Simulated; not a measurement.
# Ge4Cu2Fe4, PBE with spin-orbit coupling: a self-consistent calculation at fixed positions

Program: an electronic-structure code (development build), plane waves with its own PAW datasets. The cell is strained, with displaced atoms. It was generated, and needn't be a real material.

## Input

Lengths are in Å, energies in eV and positions fractional. Keys for the starting density, mixing and convergence are left out.

```yaml
crystal:
  lattice:
    - [5.239259, 0.021518, -0.098887]
    - [0.017161, 3.975379, 0.141943]
    - [-0.134624, 0.242304, 6.671013]
  atoms:
    - { symbol: Ge, position: [0.209297, 0.560249, 0.812424] }
    - { symbol: Ge, position: [0.8163, 0.484432, 0.181086] }
    - { symbol: Cu, position: [0.99949, 0.03361, 0.963888] }
    - { symbol: Cu, position: [0.506496, 0.932022, 0.942252] }
    - { symbol: Fe, position: [0.269191, 0.5315, 0.146682] }
    - { symbol: Fe, position: [0.760878, 0.524423, 0.86452] }
    - { symbol: Fe, position: [0.011796, 0.504742, 0.511135] }
    - { symbol: Fe, position: [0.490371, 0.472873, 0.510724] }
    - { symbol: Ge, position: [0.24277, 0.977728, 0.373061] }
    - { symbol: Ge, position: [0.725262, 0.027869, 0.597679] }
kpoints:
  mp_grid: { grid: [4, 5, 3], shift: [0.5, 0.5, 0.0] }
magnetization:
  noncollinear: true
  spin_orbit: true
scf:
  occupations: { method: fermi_dirac }
hamiltonian:
  pseudopotentials: { kind: paw_fr }
  xc: pbe
basis:
  ecutwfc: 420
```

## Result

- Free energy: -48352.1477 eV per cell, -4835.2148 eV per atom (its zero depends on the PAW datasets)
- Energy extrapolated to zero smearing: -48351.9827 eV per cell
- Valence electrons: 158
- k-points at the start of the run: 30
- Spin: spinor wavefunctions, with every site's spin moment under 0.01 μB

Electrons near each atom are the smooth valence density's integral over a sphere (radii in Å: Ge 1.40, Cu 1.40, Fe 1.40). The spheres may overlap, only waves up to 11 Å⁻¹ are summed, and the values aren't ionic charges.

| Atom | Electrons |
|---|---|
| Ge 1 | 13.47 |
| Ge 2 | 13.30 |
| Cu 3 | 18.88 |
| Cu 4 | 18.85 |
| Fe 5 | 16.00 |
| Fe 6 | 16.31 |
| Fe 7 | 16.11 |
| Fe 8 | 16.02 |
| Ge 9 | 13.11 |
| Ge 10 | 13.19 |

Long-wave Fourier components of the smooth valence density, as its integral over the cell times exp(-iG·r), in electrons:

| h k l | d, Å | Re | Im |
|---|---|---|---|
| 0 0 1 | 6.654 | 14.1 | 10.2 |
| 1 0 0 | 5.236 | 5.90 | -1.87 |
| 1 0 -1 | 4.196 | 20.1 | 5.15 |
| 1 0 1 | 4.038 | -11.2 | -0.81 |
| 0 1 0 | 3.967 | -20.8 | 8.70 |
| 0 1 1 | 3.521 | 10.1 | 15.1 |
| 0 0 2 | 3.327 | 33.7 | 13.8 |
| 0 1 -1 | 3.304 | 16.4 | 2.61 |
| 1 1 0 | 3.178 | 1.71 | -4.46 |
| 1 -1 0 | 3.146 | -13.7 | 7.92 |
| 1 -1 -1 | 2.938 | 13.0 | 10.0 |
| 1 1 1 | 2.906 | -10.1 | -17.6 |
| 1 0 -2 | 2.860 | -10.8 | 5.42 |
| 1 1 -1 | 2.831 | 9.56 | -10.2 |

A later search on this cell and these settings reached a state 31 meV per atom lower, so the state above isn't the ground state.
